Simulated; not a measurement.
# Al2BiTe4, r2SCAN: a self-consistent calculation at fixed positions

Program: an electronic-structure code (development build), plane waves with its own PAW datasets. The cell is a known structure type with other elements put in, at an estimated volume. It was generated, and needn't be a real material.

## Input

Lengths are in Å, energies in eV and positions fractional. Keys for the starting density, mixing and convergence are left out.

```yaml
crystal:
  lattice:
    - [0.0, 6.19628, 0.0]
    - [6.19628, 0.0, 0.0]
    - [3.09814, 3.09814, -6.310444]
  atoms:
    - { symbol: Al, position: [0.5, 0.5, 0.0] }
    - { symbol: Bi, position: [0.0, 0.0, 0.0] }
    - { symbol: Al, position: [0.75, 0.25, 0.5] }
    - { symbol: Te, position: [0.375, 0.375, 0.75] }
    - { symbol: Te, position: [0.625, 0.125, 0.25] }
    - { symbol: Te, position: [0.875, 0.875, 0.75] }
    - { symbol: Te, position: [0.125, 0.625, 0.25] }
kpoints:
  mp_grid: { grid: [3, 3, 3], shift: [0.0, 0.0, 0.0] }
magnetization:
  spin_polarized: false
scf:
  occupations: { method: gaussian, width: 0.0127 }
  lower_state_search: "off"
hamiltonian:
  pseudopotentials: { kind: paw }
  xc: r2scan
basis:
  ecutwfc: 500
```

## Result

- Free energy: -41470.6428 eV per cell, -5924.3775 eV per atom (its zero depends on the PAW datasets)
- Energy extrapolated to zero smearing: -41470.6421 eV per cell
- Valence electrons: 85
- k-points at the start of the run: 6
- Spin: not polarised

Electrons near each atom are the smooth valence density's integral over a sphere (radii in Å: Al 1.40, Bi 1.40, Te 1.40). The spheres may overlap, only waves up to 11 Å⁻¹ are summed, and the values aren't ionic charges.

| Atom | Electrons |
|---|---|
| Al 1 | 1.96 |
| Bi 2 | 13.08 |
| Al 3 | 1.91 |
| Te 4 | 14.23 |
| Te 5 | 14.23 |
| Te 6 | 14.23 |
| Te 7 | 14.23 |

Long-wave Fourier components of the smooth valence density, as its integral over the cell times exp(-iG·r), in electrons:

| h k l | d, Å | Re | Im |
|---|---|---|---|
| 0 0 1 | 6.310 | 12.5 | 0.00 |
| 0 1 0 | 5.562 | 10.2 | -1.69 |
| 0 1 1 | 5.562 | 10.2 | 1.69 |
| 1 0 0 | 5.562 | 10.2 | 1.69 |
| 1 0 1 | 5.562 | 10.2 | -1.69 |
| 1 1 1 | 4.381 | 10.6 | 0.00 |
| 1 -1 0 | 4.381 | 10.6 | 0.00 |
| 1 1 0 | 3.599 | 11.0 | 43.4 |
| 1 1 2 | 3.599 | 11.0 | -43.4 |
| 1 -1 1 | 3.599 | 11.0 | 43.4 |
| 1 -1 -1 | 3.599 | 11.0 | -43.4 |
| 0 1 2 | 3.481 | 8.33 | -0.59 |
| 0 1 -1 | 3.481 | 8.33 | 0.59 |
| 1 0 2 | 3.481 | 8.33 | 0.59 |

This state isn't known to be the ground state.
